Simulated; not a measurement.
# Na3Mg2Sn2, LDA: a self-consistent calculation at fixed positions

Program: an electronic-structure code (development build), plane waves with its own PAW datasets. The cell is a crystal's, with a point defect. It was generated, and needn't be a real material.

## Input

Lengths are in Å, energies in eV and positions fractional. Keys for the starting density, mixing and convergence are left out.

```yaml
crystal:
  lattice:
    - [4.945803, -0.002653, 0.001079]
    - [-2.4752, 4.312018, -0.007474]
    - [0.002158, -0.01601, 9.860657]
  atoms:
    - { symbol: Na, position: [0.335578, 0.646515, 0.594968] }
    - { symbol: Na, position: [0.300103, 0.673409, 0.914306] }
    - { symbol: Na, position: [0.680171, 0.37394, 0.427281] }
    - { symbol: Mg, position: [0.950873, 0.992601, 0.242526] }
    - { symbol: Mg, position: [0.026718, 0.009296, 0.751984] }
    - { symbol: Sn, position: [0.310637, 0.66203, 0.238073] }
    - { symbol: Sn, position: [0.674776, 0.34124, 0.742277] }
kpoints:
  mp_grid: { grid: [4, 4, 2], shift: [0.5, 0.5, 0.5] }
magnetization:
  spin_polarized: false
scf:
  occupations: { method: fermi_dirac }
  lower_state_search: "off"
hamiltonian:
  pseudopotentials: { kind: paw }
  xc: lda
basis:
  ecutwfc: 420
```

## Result

- Free energy: -19962.5987 eV per cell, -2851.7998 eV per atom (its zero depends on the PAW datasets)
- Energy extrapolated to zero smearing: -19962.5233 eV per cell
- Valence electrons: 75
- k-points at the start of the run: 16
- Spin: not polarised

Electrons near each atom are the smooth valence density's integral over a sphere (radii in Å: Na 1.40, Mg 1.40, Sn 1.40). The spheres may overlap, only waves up to 11 Å⁻¹ are summed, and the values aren't ionic charges.

| Atom | Electrons |
|---|---|
| Na 1 | 8.33 |
| Na 2 | 8.28 |
| Na 3 | 8.30 |
| Mg 4 | 8.87 |
| Mg 5 | 8.92 |
| Sn 6 | 12.28 |
| Sn 7 | 12.36 |

Long-wave Fourier components of the smooth valence density, as its integral over the cell times exp(-iG·r), in electrons:

| h k l | d, Å | Re | Im |
|---|---|---|---|
| 0 0 1 | 9.861 | -6.54 | 5.49 |
| 0 0 2 | 4.930 | -28.0 | 2.38 |
| 0 1 0 | 4.311 | -8.46 | 7.23 |
| 1 -1 0 | 4.292 | -6.38 | 5.77 |
| 1 0 0 | 4.288 | -2.44 | -5.99 |
| 0 1 -1 | 3.954 | -3.23 | 8.60 |
| 0 1 1 | 3.945 | 14.6 | 4.31 |
| 1 -1 1 | 3.938 | 10.4 | 4.21 |
| 1 0 -1 | 3.934 | 8.75 | -5.25 |
| 1 -1 -1 | 3.933 | -9.67 | 7.98 |
| 1 0 1 | 3.930 | -0.17 | -10.2 |
| 0 0 3 | 3.287 | -2.09 | 6.54 |
| 0 1 -2 | 3.250 | -15.3 | 4.02 |
| 1 -1 2 | 3.240 | -2.40 | -2.78 |

This state isn't known to be the ground state.
